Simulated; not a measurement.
# Hg3Sr2, r2SCAN: a self-consistent calculation at fixed positions

Program: an electronic-structure code (development build), plane waves with its own PAW datasets. The cell is a crystal's, with a point defect. It was generated, and needn't be a real material.

## Input

Lengths are in Å, energies in eV and positions fractional. Keys for the starting density, mixing and convergence are left out.

```yaml
crystal:
  lattice:
    - [-2.584564, 4.018685, 4.291228]
    - [4.978503, -0.147862, 0.023317]
    - [2.353901, 3.797236, -4.224373]
  atoms:
    - { symbol: Hg, position: [0.580802, 0.143949, 0.318093] }
    - { symbol: Hg, position: [0.774253, 0.812548, 0.118307] }
    - { symbol: Hg, position: [0.403106, 0.823876, 0.686301] }
    - { symbol: Sr, position: [0.811453, 0.545532, 0.707666] }
    - { symbol: Sr, position: [0.182646, 0.429104, 0.26851] }
kpoints:
  mp_grid: { grid: [3, 4, 3], shift: [0.5, 0.5, 0.5] }
magnetization:
  spin_polarized: false
scf:
  occupations: { method: fermi_dirac, width: 0.0633 }
  lower_state_search: "off"
hamiltonian:
  pseudopotentials: { kind: paw }
  xc: r2scan
basis:
  ecutwfc: 500
```

## Result

- Free energy: -48595.2471 eV per cell, -9719.0494 eV per atom (its zero depends on the PAW datasets)
- Energy extrapolated to zero smearing: -48595.2209 eV per cell
- Valence electrons: 80
- k-points at the start of the run: 18
- Spin: not polarised

Electrons near each atom are the smooth valence density's integral over a sphere (radii in Å: Hg 1.40, Sr 1.40). The spheres may overlap, only waves up to 11 Å⁻¹ are summed, and the values aren't ionic charges.

| Atom | Electrons |
|---|---|
| Hg 1 | 18.76 |
| Hg 2 | 18.62 |
| Hg 3 | 18.73 |
| Sr 4 | 7.98 |
| Sr 5 | 7.97 |

Long-wave Fourier components of the smooth valence density, as its integral over the cell times exp(-iG·r), in electrons:

| h k l | d, Å | Re | Im |
|---|---|---|---|
| 1 0 0 | 5.812 | -21.0 | 15.9 |
| 0 0 1 | 5.711 | -4.00 | -11.8 |
| 0 1 0 | 4.316 | 10.9 | 15.3 |
| 1 -1 0 | 4.311 | -13.5 | 5.19 |
| 1 -1 -1 | 4.278 | 20.3 | 13.9 |
| 1 0 -1 | 4.269 | -2.74 | 12.1 |
| 0 1 1 | 4.085 | -18.3 | 3.41 |
| 1 0 1 | 3.902 | 25.0 | 9.15 |
| 2 -1 -1 | 3.035 | -22.2 | 9.00 |
| 0 1 -1 | 3.032 | 14.6 | 13.4 |
| 1 1 0 | 2.978 | -17.0 | 5.81 |
| 2 -1 0 | 2.973 | 31.7 | 12.0 |
| 1 -1 1 | 2.958 | 18.9 | -5.74 |
| 1 -1 -2 | 2.926 | 8.79 | 11.0 |

This state isn't known to be the ground state.
